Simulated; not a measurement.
# Bi, r2SCAN: a self-consistent calculation at fixed positions

Program: an electronic-structure code (development build), plane waves with its own PAW datasets. The cell is a known structure type with other elements put in, then strained and with its atoms displaced. It was generated, and needn't be a real material.

## Input

Lengths are in Å, energies in eV and positions fractional. Keys for the starting density, mixing and convergence are left out.

```yaml
crystal:
  lattice:
    - [0.101463, 2.632875, 2.5623]
    - [2.351503, 0.104676, 2.559087]
    - [2.418901, 2.69706, 0.037278]
  atoms:
    - { symbol: Bi, position: [0.907213, 0.891106, 0.095828] }
kpoints:
  mp_grid: { grid: [6, 6, 6], shift: [0.0, 0.5, 0.5] }
magnetization:
  spin_polarized: false
scf:
  occupations: { method: fermi_dirac }
  lower_state_search: "off"
hamiltonian:
  pseudopotentials: { kind: paw }
  xc: r2scan
basis:
  ecutwfc: 500
```

## Result

- Free energy: -12410.7429 eV per cell, -12410.7429 eV per atom (its zero depends on the PAW datasets)
- Energy extrapolated to zero smearing: -12410.7281 eV per cell
- Valence electrons: 15
- k-points at the start of the run: 108
- Spin: not polarised

Electrons near each atom are the smooth valence density's integral over a sphere (radii in Å: Bi 1.40). The spheres may overlap, only waves up to 11 Å⁻¹ are summed, and the values aren't ionic charges.

| Atom | Electrons |
|---|---|
| Bi 1 | 12.74 |

Long-wave Fourier components of the smooth valence density, as its integral over the cell times exp(-iG·r), in electrons:

| h k l | d, Å | Re | Im |
|---|---|---|---|
| 1 1 1 | 2.966 | 6.11 | 4.79 |
| 0 0 1 | 2.909 | 6.26 | -4.30 |
| 1 0 0 | 2.805 | 6.07 | 4.01 |
| 0 1 0 | 2.805 | 5.64 | 4.60 |
| 1 0 1 | 2.608 | 6.65 | -0.13 |
| 1 1 0 | 2.542 | 1.92 | 6.13 |
| 0 1 1 | 2.330 | 5.62 | 0.46 |
| 2 1 1 | 1.834 | 1.17 | 3.49 |
| 0 1 -1 | 1.807 | 1.00 | 3.43 |
| 1 1 2 | 1.800 | 3.54 | 0.22 |
| 1 2 1 | 1.729 | 0.71 | 3.17 |
| 1 0 -1 | 1.706 | 1.19 | 2.92 |
| 1 -1 0 | 1.681 | 3.02 | -0.31 |
| 2 1 2 | 1.593 | 2.10 | 1.58 |

This state isn't known to be the ground state.
